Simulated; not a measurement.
# Cu2Cl2O6N6, RPBE: a self-consistent calculation at fixed positions

Program: an electronic-structure code (development build), plane waves with its own PAW datasets. The cell is a known structure type with other elements put in, at an estimated volume. It was generated, and needn't be a real material.

## Input

Lengths are in Å, energies in eV and positions fractional. Keys for the starting density, mixing and convergence are left out.

```yaml
crystal:
  lattice:
    - [7.12575144, 0.0, 0.0]
    - [-3.56287523, 6.1710827, 0.0]
    - [0.0, 0.0, 6.00293915]
  atoms:
    - { symbol: Cu, position: [0.6667, 0.3333, 0.28987] }
    - { symbol: Cu, position: [0.3334, 0.6667, 0.78987] }
    - { symbol: Cl, position: [0.6667, 0.3333, 0.6626] }
    - { symbol: Cl, position: [0.3334, 0.6667, 0.1626] }
    - { symbol: O, position: [0.8637, 0.7274, 0.0581] }
    - { symbol: O, position: [0.1363, 0.8637, 0.5581] }
    - { symbol: O, position: [0.2726, 0.1363, 0.0581] }
    - { symbol: O, position: [0.1363, 0.2726, 0.5581] }
    - { symbol: O, position: [0.8637, 0.1363, 0.0581] }
    - { symbol: O, position: [0.7274, 0.8637, 0.5581] }
    - { symbol: "N", position: [0.7935, 0.5869, 0.1828] }
    - { symbol: "N", position: [0.2066, 0.7935, 0.6828] }
    - { symbol: "N", position: [0.4131, 0.2066, 0.1828] }
    - { symbol: "N", position: [0.2065, 0.4131, 0.6828] }
    - { symbol: "N", position: [0.7934, 0.2065, 0.1828] }
    - { symbol: "N", position: [0.5869, 0.7934, 0.6828] }
kpoints:
  mp_grid: { grid: [3, 3, 3], shift: [0.0, 0.0, 0.0] }
magnetization:
  spin_polarized: false
scf:
  occupations: { method: fermi_dirac }
  lower_state_search: "off"
hamiltonian:
  pseudopotentials: { kind: paw }
  xc: rpbe
basis:
  ecutwfc: 420
```

## Result

- Free energy: -21136.7120 eV per cell, -1321.0445 eV per atom (its zero depends on the PAW datasets)
- Energy extrapolated to zero smearing: -21136.3937 eV per cell
- Valence electrons: 118
- k-points at the start of the run: 14
- Spin: not polarised

Electrons near each atom are the smooth valence density's integral over a sphere (radii in Å: Cu 1.40, Cl 1.28, O 0.95, N 1.02). The spheres may overlap, only waves up to 11 Å⁻¹ are summed, and the values aren't ionic charges.

| Atom | Electrons |
|---|---|
| Cu 1 | 20.58 |
| Cu 2 | 20.58 |
| Cl 3 | 6.29 |
| Cl 4 | 6.29 |
| O 5 | 6.04 |
| O 6 | 6.04 |
| O 7 | 6.04 |
| O 8 | 6.04 |
| O 9 | 6.04 |
| O 10 | 6.04 |
| N 11 | 5.82 |
| N 12 | 5.82 |
| N 13 | 5.82 |
| N 14 | 5.82 |
| N 15 | 5.83 |
| N 16 | 5.83 |

Long-wave Fourier components of the smooth valence density, as its integral over the cell times exp(-iG·r), in electrons:

| h k l | d, Å | Re | Im |
|---|---|---|---|
| 0 1 0 | 6.171 | -13.6 | 0.00 |
| 1 0 0 | 6.171 | -13.6 | 0.01 |
| 1 -1 0 | 6.171 | -13.6 | 0.01 |
| 0 1 1 | 4.303 | -31.8 | 2.30 |
| 0 1 -1 | 4.303 | 31.8 | 2.30 |
| 1 0 1 | 4.303 | 31.8 | -2.31 |
| 1 0 -1 | 4.303 | -31.8 | -2.30 |
| 1 -1 1 | 4.303 | -31.8 | 2.31 |
| 1 -1 -1 | 4.303 | 31.8 | 2.30 |
| 1 1 0 | 3.563 | 30.2 | -0.01 |
| 1 -2 0 | 3.563 | 30.2 | -0.01 |
| 2 -1 0 | 3.563 | 30.2 | -0.03 |
| 0 2 0 | 3.086 | -37.2 | 0.00 |
| 2 0 0 | 3.086 | -37.2 | 0.01 |

This state isn't known to be the ground state.
